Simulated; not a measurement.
# Ni, a composed functional: a self-consistent calculation at fixed positions

Program: an electronic-structure code (development build), plane waves with its own PAW datasets. The system is an isolated atom, molecule or cluster in a periodic box.

## Input

Lengths are in Å, energies in eV and positions fractional. Keys for the starting density, mixing and convergence are left out.

```yaml
crystal:
  lattice:
    - [10.871424, 0.0, 0.0]
    - [0.0, 10.661988, 0.0]
    - [0.0, 0.0, 10.512493]
  atoms:
    - { symbol: Ni, position: [0.5, 0.5, 0.5], spin: 2.0 }
kpoints:
  mp_grid: { grid: [1, 1, 1], shift: [0.0, 0.0, 0.0] }
magnetization:
  spin_polarized: true
scf:
  occupations: { method: fermi_dirac, width: 0.0656 }
hamiltonian:
  pseudopotentials: { kind: paw }
  xc: { exchange: { slater: 0.35, b88: 0.65 }, correlation: lyp }
basis:
  ecutwfc: 420
```

## Result

- Free energy: -5806.7773 eV per cell, -5806.7773 eV per atom (its zero depends on the PAW datasets)
- Energy extrapolated to zero smearing: -5806.7153 eV per cell
- Valence electrons: 18
- k-points at the start of the run: 1
- Spin: collinear
- Total spin moment of the cell: about 2.0 μB

Electrons near each atom are the smooth valence density's integral over a sphere (radii in Å: Ni 1.38). The spheres may overlap, only waves up to 11 Å⁻¹ are summed, and the values aren't ionic charges. The spin moments are the program's own, from other spheres that don't overlap.

| Atom | Electrons | Spin moment, μB |
|---|---|---|
| Ni 1 | 16.78 | 2.00 |

Long-wave Fourier components of the smooth valence density, as its integral over the cell times exp(-iG·r), in electrons:

| h k l | d, Å | Re | Im |
|---|---|---|---|
| 1 0 0 | 10.871 | -17.5 | 0.00 |
| 0 1 0 | 10.662 | -17.5 | 0.00 |
| 0 0 1 | 10.512 | -17.5 | 0.00 |
| 1 1 0 | 7.612 | 17.0 | 0.00 |
| 1 -1 0 | 7.612 | 17.0 | 0.00 |
| 1 0 1 | 7.557 | 17.0 | 0.00 |
| 1 0 -1 | 7.557 | 17.0 | 0.00 |
| 0 1 1 | 7.486 | 17.0 | 0.00 |
| 0 1 -1 | 7.486 | 17.0 | 0.00 |
| 1 1 1 | 6.165 | -16.6 | 0.00 |
| 1 1 -1 | 6.165 | -16.6 | 0.00 |
| 1 -1 1 | 6.165 | -16.6 | 0.00 |
| 1 -1 -1 | 6.165 | -16.6 | 0.00 |
| 2 0 0 | 5.436 | 16.2 | 0.00 |

This state isn't known to be the ground state.
